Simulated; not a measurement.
# F6CsBr, Hartree-Fock: a self-consistent calculation at fixed positions

Program: an electronic-structure code (development build), plane waves with its own PAW datasets. The cell is strained, with displaced atoms. It was generated, and needn't be a real material.

## Input

Lengths are in Å, energies in eV and positions fractional. Keys for the starting density, mixing and convergence are left out.

```yaml
crystal:
  lattice:
    - [5.254106, 0.092165, -0.021488]
    - [-0.503296, 5.316148, -0.074608]
    - [-0.627735, -0.76692, 5.24477]
  atoms:
    - { symbol: F, position: [0.031626, 0.789701, 0.725494] }
    - { symbol: F, position: [0.697909, 0.088943, 0.832886] }
    - { symbol: F, position: [0.805233, 0.673234, 0.083942] }
    - { symbol: F, position: [0.900097, 0.198526, 0.303626] }
    - { symbol: F, position: [0.288082, 0.92911, 0.17774] }
    - { symbol: F, position: [0.19901, 0.327722, 0.931609] }
    - { symbol: Cs, position: [0.501591, 0.521988, 0.529311] }
    - { symbol: Br, position: [0.997582, 0.969557, 0.960972] }
kpoints:
  mp_grid: { grid: [2, 2, 2], shift: [0, 0, 0] }
magnetization:
  spin_polarized: false
scf:
  occupations: { method: fermi_dirac }
hamiltonian:
  pseudopotentials: { kind: paw }
  xc: hf
basis:
  ecutwfc: 420
```

## Result

The hybrid ran on the mesh above. Its free energy and density were then corrected to a 4×4×4 mesh, by adding the change that a PBE run showed between the two meshes.

- Free energy: -13134.1216 eV per cell, -1641.7652 eV per atom (its zero depends on the PAW datasets)
- Valence electrons: 58
- k-points at the start of the run: 8
- Spin: not polarised

Electrons near each atom are the smooth valence density's integral over a sphere (radii in Å: F 0.96, Cs 1.40, Br 1.40). The spheres may overlap, only waves up to 11 Å⁻¹ are summed, and the values aren't ionic charges.

| Atom | Electrons |
|---|---|
| F 1 | 7.01 |
| F 2 | 6.80 |
| F 3 | 6.68 |
| F 4 | 6.78 |
| F 5 | 6.79 |
| F 6 | 6.72 |
| Cs 7 | 6.67 |
| Br 8 | 7.84 |

Long-wave Fourier components of the smooth valence density, as its integral over the cell times exp(-iG·r), in electrons:

| h k l | d, Å | Re | Im |
|---|---|---|---|
| 0 1 0 | 5.259 | 7.36 | 0.65 |
| 0 0 1 | 5.231 | 13.0 | 1.25 |
| 1 0 0 | 5.190 | 10.7 | 2.56 |
| 0 1 -1 | 4.039 | 8.20 | 1.11 |
| 1 0 -1 | 3.966 | 7.55 | -1.38 |
| 1 -1 0 | 3.886 | 5.87 | -0.71 |
| 1 1 0 | 3.528 | 4.89 | 1.80 |
| 1 0 1 | 3.455 | 5.43 | -0.85 |
| 0 1 1 | 3.448 | 4.12 | -0.50 |
| 1 1 -1 | 3.238 | 6.94 | 2.23 |
| 1 -1 1 | 3.139 | 2.51 | 0.42 |
| 1 -1 -1 | 3.100 | 2.93 | -3.97 |
| 1 1 1 | 2.688 | -27.4 | 0.88 |
| 0 2 0 | 2.629 | -5.29 | -1.29 |

This state isn't known to be the ground state.
